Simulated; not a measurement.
# O6V4, PBEsol: a self-consistent calculation at fixed positions

Program: an electronic-structure code (development build), plane waves with its own PAW datasets. The cell is strained, with displaced atoms. It was generated, and needn't be a real material.

## Input

Lengths are in Å, energies in eV and positions fractional. Keys for the starting density, mixing and convergence are left out.

```yaml
crystal:
  lattice:
    - [4.27197158, 2.4974398, -0.00774039]
    - [4.26695792, -2.48881975, 0.00741041]
    - [5.53207413, 0.0196597, -4.58136967]
  atoms:
    - { symbol: O, position: [0.1916733, 0.50305506, 0.24814145] }
    - { symbol: O, position: [0.4968711, 0.81702434, 0.24782129] }
    - { symbol: O, position: [0.80697416, 0.49368692, 0.75574878] }
    - { symbol: O, position: [0.50126676, 0.18647054, 0.75068486] }
    - { symbol: O, position: [0.18394361, 0.81465735, 0.75559199] }
    - { symbol: O, position: [0.79751862, 0.19021821, 0.25627363] }
    - { symbol: V, position: [0.76836878, 0.77254326, 0.95456633] }
    - { symbol: V, position: [0.2385565, 0.24706871, 0.52945092] }
    - { symbol: V, position: [0.22445873, 0.22385266, 0.05005459] }
    - { symbol: V, position: [0.77794598, 0.76312924, 0.45461833] }
kpoints:
  mp_grid: { grid: [5, 5, 4], shift: [0.5, 0.0, 0.0] }
magnetization:
  spin_polarized: false
scf:
  occupations: { method: fermi_dirac }
  lower_state_search: "off"
hamiltonian:
  pseudopotentials: { kind: paw }
  xc: pbesol
basis:
  ecutwfc: 420
```

## Result

- Free energy: -14904.6595 eV per cell, -1490.4659 eV per atom (its zero depends on the PAW datasets)
- Energy extrapolated to zero smearing: -14904.5549 eV per cell
- Valence electrons: 88
- k-points at the start of the run: 51
- Spin: not polarised

Electrons near each atom are the smooth valence density's integral over a sphere (radii in Å: O 0.95, V 1.40). The spheres may overlap, only waves up to 11 Å⁻¹ are summed, and the values aren't ionic charges.

| Atom | Electrons |
|---|---|
| O 1 | 5.81 |
| O 2 | 5.77 |
| O 3 | 5.75 |
| O 4 | 5.75 |
| O 5 | 6.18 |
| O 6 | 6.21 |
| V 7 | 14.65 |
| V 8 | 14.53 |
| V 9 | 14.47 |
| V 10 | 14.50 |

Long-wave Fourier components of the smooth valence density, as its integral over the cell times exp(-iG·r), in electrons:

| h k l | d, Å | Re | Im |
|---|---|---|---|
| 0 0 1 | 4.581 | 0.00 | -1.30 |
| 1 1 1 | 4.116 | 0.40 | -1.06 |
| 1 0 1 | 4.098 | -1.30 | 0.23 |
| 0 1 1 | 4.078 | 0.94 | 0.47 |
| 0 1 0 | 3.684 | 1.71 | -0.18 |
| 1 0 0 | 3.671 | 2.05 | 0.08 |
| 1 1 2 | 3.569 | -38.0 | -0.09 |
| 1 1 0 | 2.723 | -27.6 | 1.12 |
| 1 0 2 | 2.670 | -9.94 | 0.03 |
| 0 1 2 | 2.655 | -10.8 | -0.14 |
| 1 -1 0 | 2.493 | 16.9 | -0.60 |
| 2 1 2 | 2.473 | -6.22 | -0.06 |
| 1 2 2 | 2.468 | -5.70 | 0.14 |
| 0 1 -1 | 2.341 | 1.85 | 0.73 |

This state isn't known to be the ground state.
